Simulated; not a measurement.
# Pt2Li4, a composed functional: a self-consistent calculation at fixed positions

Program: an electronic-structure code (development build), plane waves with its own PAW datasets. The cell is strained, with displaced atoms. It was generated, and needn't be a real material.

## Input

Lengths are in Å, energies in eV and positions fractional. Keys for the starting density, mixing and convergence are left out.

```yaml
crystal:
  lattice:
    - [2.126987, 3.761626, 0.012494]
    - [-2.188094, 3.806077, 2.684892]
    - [2.23264, -3.813454, 2.72998]
  atoms:
    - { symbol: Pt, position: [0.994142, 0.000297, 0.985127] }
    - { symbol: Pt, position: [0.021798, 0.503372, 0.487976] }
    - { symbol: Li, position: [0.310838, 0.345145, 0.011914] }
    - { symbol: Li, position: [0.323142, 0.92728, 0.537122] }
    - { symbol: Li, position: [0.670889, 0.148938, 0.386751] }
    - { symbol: Li, position: [0.613398, 0.627272, 0.872709] }
kpoints:
  mp_grid: { grid: [3, 3, 2], shift: [0, 0, 0] }
magnetization:
  spin_polarized: false
scf:
  occupations: { method: fermi_dirac }
hamiltonian:
  pseudopotentials: { kind: paw }
  xc:
    exchange: pbe
    correlation: pbe
    exx: [{ coeff: 0.392, omega: 0.531 }, { coeff: 0.112 }]
basis:
  ecutwfc: 420
```

## Result

The hybrid ran on the mesh above. Its free energy and density were then corrected to a 5×4×4 mesh, by adding the change that a PBE run showed between the two meshes.

- Free energy: -25872.5110 eV per cell, -4312.0852 eV per atom (its zero depends on the PAW datasets)
- Valence electrons: 48
- k-points at the start of the run: 10
- Spin: not polarised

Electrons near each atom are the smooth valence density's integral over a sphere (radii in Å: Pt 1.40, Li 1.40). The spheres may overlap, only waves up to 11 Å⁻¹ are summed, and the values aren't ionic charges.

| Atom | Electrons |
|---|---|
| Pt 1 | 17.01 |
| Pt 2 | 17.00 |
| Li 3 | 2.83 |
| Li 4 | 2.79 |
| Li 5 | 2.87 |
| Li 6 | 2.82 |

Long-wave Fourier components of the smooth valence density, as its integral over the cell times exp(-iG·r), in electrons:

| h k l | d, Å | Re | Im |
|---|---|---|---|
| 0 0 1 | 4.442 | -0.10 | 0.77 |
| 0 1 0 | 4.377 | 0.52 | -0.83 |
| 0 1 -1 | 3.799 | 23.6 | -1.41 |
| 1 1 -1 | 3.785 | 20.6 | -2.48 |
| 1 0 0 | 3.727 | 21.5 | -1.93 |
| 1 1 0 | 3.387 | -0.01 | 1.81 |
| 1 0 -1 | 3.367 | -0.43 | 1.98 |
| 0 1 1 | 2.707 | 13.4 | 0.05 |
| 1 1 -2 | 2.550 | -0.16 | 0.56 |
| 1 2 -1 | 2.534 | 1.11 | 4.02 |
| 1 0 1 | 2.523 | 0.17 | 0.77 |
| 1 -1 0 | 2.491 | 0.37 | 1.13 |
| 0 1 -2 | 2.308 | 0.29 | -0.39 |
| 0 2 -1 | 2.281 | -1.15 | -0.12 |

This state isn't known to be the ground state.
